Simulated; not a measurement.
# K4Zr2, PBE: a self-consistent calculation at fixed positions

Program: an electronic-structure code (development build), plane waves with its own PAW datasets. The cell matches entry 2310733 of the Crystallography Open Database, at 1.038 times its volume per atom.

## Input

Lengths are in Å, energies in eV and positions fractional. Keys for the starting density, mixing and convergence are left out.

```yaml
crystal:
  lattice:
    - [3.34119, 5.781271, 0.0]
    - [3.34119, -5.781271, 0.0]
    - [0.0, 0.0, -7.046873]
  atoms:
    - { symbol: K, position: [0.6667, 0.3333, 0.75] }
    - { symbol: K, position: [0.3333, 0.6667, 0.25] }
    - { symbol: Zr, position: [0.3333, 0.6667, 0.75] }
    - { symbol: Zr, position: [0.6667, 0.3333, 0.25] }
    - { symbol: K, position: [0.0, 0.0, 0.0] }
    - { symbol: K, position: [0.0, 0.0, 0.5] }
kpoints:
  mp_grid: { grid: [3, 3, 3], shift: [0.0, 0.0, 0.0] }
magnetization:
  spin_polarized: false
scf:
  occupations: { method: fermi_dirac }
  lower_state_search: "off"
hamiltonian:
  pseudopotentials: { kind: paw }
  xc: pbe
basis:
  ecutwfc: 420
```

## Result

- Free energy: -14510.3914 eV per cell, -2418.3986 eV per atom (its zero depends on the PAW datasets)
- Energy extrapolated to zero smearing: -14510.1368 eV per cell
- Valence electrons: 60
- k-points at the start of the run: 8
- Spin: not polarised

Electrons near each atom are the smooth valence density's integral over a sphere (radii in Å: K 1.40, Zr 1.40). The spheres may overlap, only waves up to 11 Å⁻¹ are summed, and the values aren't ionic charges.

| Atom | Electrons |
|---|---|
| K 1 | 7.87 |
| K 2 | 7.87 |
| Zr 3 | 9.75 |
| Zr 4 | 9.75 |
| K 5 | 7.83 |
| K 6 | 7.83 |

Long-wave Fourier components of the smooth valence density, as its integral over the cell times exp(-iG·r), in electrons:

| h k l | d, Å | Re | Im |
|---|---|---|---|
| 0 1 0 | 5.786 | -2.29 | 0.00 |
| 1 0 0 | 5.786 | -2.29 | 0.00 |
| 1 -1 0 | 5.781 | -2.31 | 0.00 |
| 0 1 1 | 4.472 | -2.91 | 0.00 |
| 0 1 -1 | 4.472 | 2.91 | 0.00 |
| 1 0 1 | 4.472 | 2.91 | 0.00 |
| 1 0 -1 | 4.472 | -2.91 | 0.00 |
| 1 -1 1 | 4.470 | -2.91 | 0.00 |
| 1 -1 -1 | 4.470 | 2.91 | 0.00 |
| 0 0 2 | 3.523 | -13.3 | 0.00 |
| 1 1 0 | 3.341 | 34.9 | 0.00 |
| 1 -2 0 | 3.339 | 34.8 | 0.00 |
| 2 -1 0 | 3.339 | 34.8 | 0.00 |
| 0 1 2 | 3.009 | 21.0 | 0.00 |

This state isn't known to be the ground state.
